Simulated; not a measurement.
# Sn2LaNi2Sr3Se3, PBE: a self-consistent calculation at fixed positions

Program: an electronic-structure code (development build), plane waves with its own PAW datasets. The cell is a stack of two films. It was generated, and needn't be a real material.

## Input

Lengths are in Å, energies in eV and positions fractional. Keys for the starting density, mixing and convergence are left out.

```yaml
crystal:
  lattice:
    - [4.397019, 0.03925, 0.042229]
    - [-0.03925, -4.538958, 0.080461]
    - [0.144488, -0.275303, 15.379358]
  atoms:
    - { symbol: Sn, position: [0.576817, 0.750665, 0.128393] }
    - { symbol: Sn, position: [0.071814, 0.233925, 0.304338] }
    - { symbol: La, position: [0.069862, 0.238474, 0.042307] }
    - { symbol: Ni, position: [0.553026, 0.232797, 0.217656] }
    - { symbol: Ni, position: [0.100813, 0.741249, 0.208702] }
    - { symbol: Sr, position: [0.121707, 0.661713, 0.460308] }
    - { symbol: Sr, position: [0.586934, 0.186899, 0.661654] }
    - { symbol: Sr, position: [0.110388, 0.675841, 0.870907] }
    - { symbol: Se, position: [0.613447, 0.171716, 0.453667] }
    - { symbol: Se, position: [0.090524, 0.665542, 0.659356] }
    - { symbol: Se, position: [0.633499, 0.157212, 0.860777] }
kpoints:
  mp_grid: { grid: [4, 4, 2], shift: [0.5, 0.5, 0.0] }
magnetization:
  spin_polarized: false
scf:
  occupations: { method: fermi_dirac, width: 0.127 }
  lower_state_search: "off"
hamiltonian:
  pseudopotentials: { kind: paw }
  xc: pbe
basis:
  ecutwfc: 420
```

## Result

- Free energy: -57028.8458 eV per cell, -5184.4405 eV per atom (its zero depends on the PAW datasets)
- Energy extrapolated to zero smearing: -57028.6740 eV per cell
- Valence electrons: 153
- k-points at the start of the run: 16
- Spin: not polarised

Electrons near each atom are the smooth valence density's integral over a sphere (radii in Å: Sn 1.40, La 1.40, Ni 1.38, Sr 1.40, Se 1.40). The spheres may overlap, only waves up to 11 Å⁻¹ are summed, and the values aren't ionic charges.

| Atom | Electrons |
|---|---|
| Sn 1 | 12.41 |
| Sn 2 | 12.31 |
| La 3 | 8.18 |
| Ni 4 | 17.48 |
| Ni 5 | 17.52 |
| Sr 6 | 8.06 |
| Sr 7 | 8.04 |
| Sr 8 | 8.06 |
| Se 9 | 15.03 |
| Se 10 | 15.07 |
| Se 11 | 15.05 |

Long-wave Fourier components of the smooth valence density, as its integral over the cell times exp(-iG·r), in electrons:

| h k l | d, Å | Re | Im |
|---|---|---|---|
| 0 0 1 | 15.370 | 1.91 | -26.6 |
| 0 0 2 | 7.685 | -26.4 | -10.4 |
| 0 0 3 | 5.123 | -25.2 | 16.5 |
| 0 1 0 | 4.536 | 5.40 | -12.3 |
| 1 0 0 | 4.396 | 0.25 | -0.48 |
| 0 1 1 | 4.394 | -3.70 | 2.27 |
| 0 1 -1 | 4.309 | 8.75 | 8.19 |
| 1 0 1 | 4.248 | -9.55 | 4.42 |
| 1 0 -1 | 4.205 | 1.36 | 0.71 |
| 0 1 2 | 3.969 | 30.2 | 7.46 |
| 1 0 2 | 3.848 | -12.6 | 6.78 |
| 0 1 -2 | 3.846 | -26.7 | -12.2 |
| 0 0 4 | 3.842 | -8.28 | 35.9 |
| 1 0 -2 | 3.784 | 3.15 | 8.47 |

This state isn't known to be the ground state.
